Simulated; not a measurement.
# Na2Ge2Al2N4W3, r2SCAN: a self-consistent calculation at fixed positions

Program: an electronic-structure code (development build), plane waves with its own PAW datasets. The cell is a stack of two films. It was generated, and needn't be a real material.

## Input

Lengths are in Å, energies in eV and positions fractional. Keys for the starting density, mixing and convergence are left out.

```yaml
crystal:
  lattice:
    - [4.004502, 0.104187, 0.015227]
    - [-0.104187, -4.155538, -0.069974]
    - [0.044133, 0.202812, 11.562817]
  atoms:
    - { symbol: Na, position: [0.03419, 0.20411, 0.08472] }
    - { symbol: Na, position: [0.505155, 0.704475, 0.554061] }
    - { symbol: Ge, position: [0.01994, 0.241972, 0.457166] }
    - { symbol: Ge, position: [0.508829, 0.701127, 0.176843] }
    - { symbol: Al, position: [0.00226, 0.696326, 0.315971] }
    - { symbol: Al, position: [0.517528, 0.204099, 0.319851] }
    - { symbol: "N", position: [0.285442, 0.178221, 0.890395] }
    - { symbol: "N", position: [0.784543, 0.699984, 0.881437] }
    - { symbol: "N", position: [0.825217, 0.186335, 0.712656] }
    - { symbol: "N", position: [0.319214, 0.709446, 0.723036] }
    - { symbol: W, position: [0.80484, 0.191174, 0.880039] }
    - { symbol: W, position: [0.277142, 0.153827, 0.725825] }
    - { symbol: W, position: [0.313721, 0.689767, 0.889064] }
kpoints:
  mp_grid: { grid: [5, 4, 2], shift: [0.0, 0.0, 0.5] }
magnetization:
  spin_polarized: false
scf:
  occupations: { method: fermi_dirac }
  lower_state_search: "off"
hamiltonian:
  pseudopotentials: { kind: paw }
  xc: r2scan
basis:
  ecutwfc: 500
```

## Result

- Free energy: -45393.4255 eV per cell, -3491.8020 eV per atom (its zero depends on the PAW datasets)
- Energy extrapolated to zero smearing: -45393.3441 eV per cell
- Valence electrons: 114
- k-points at the start of the run: 20
- Spin: not polarised

Electrons near each atom are the smooth valence density's integral over a sphere (radii in Å: Na 1.40, Ge 1.40, Al 1.40, N 1.02, W 1.40). The spheres may overlap, only waves up to 11 Å⁻¹ are summed, and the values aren't ionic charges.

| Atom | Electrons |
|---|---|
| Na 1 | 8.49 |
| Na 2 | 8.53 |
| Ge 3 | 13.08 |
| Ge 4 | 13.06 |
| Al 5 | 2.20 |
| Al 6 | 2.19 |
| N 7 | 5.49 |
| N 8 | 5.24 |
| N 9 | 5.17 |
| N 10 | 5.19 |
| W 11 | 13.50 |
| W 12 | 13.65 |
| W 13 | 13.39 |

Long-wave Fourier components of the smooth valence density, as its integral over the cell times exp(-iG·r), in electrons:

| h k l | d, Å | Re | Im |
|---|---|---|---|
| 0 0 1 | 11.558 | 13.2 | 24.5 |
| 0 0 2 | 5.779 | -4.57 | 11.9 |
| 0 1 0 | 4.150 | 3.55 | -8.06 |
| 1 0 0 | 4.001 | -2.16 | -11.1 |
| 0 1 -1 | 3.949 | -7.07 | -2.84 |
| 0 1 1 | 3.864 | 8.92 | 11.6 |
| 0 0 3 | 3.853 | -26.6 | 0.52 |
| 1 0 1 | 3.788 | 4.80 | 0.24 |
| 1 0 -1 | 3.773 | -10.4 | 1.45 |
| 0 1 -2 | 3.426 | -12.5 | -7.37 |
| 0 1 2 | 3.317 | 6.02 | -5.42 |
| 1 0 2 | 3.299 | 11.2 | 16.1 |
| 1 0 -2 | 3.280 | 16.0 | -7.08 |
| 1 -1 0 | 2.956 | 5.38 | 35.5 |

This state isn't known to be the ground state.
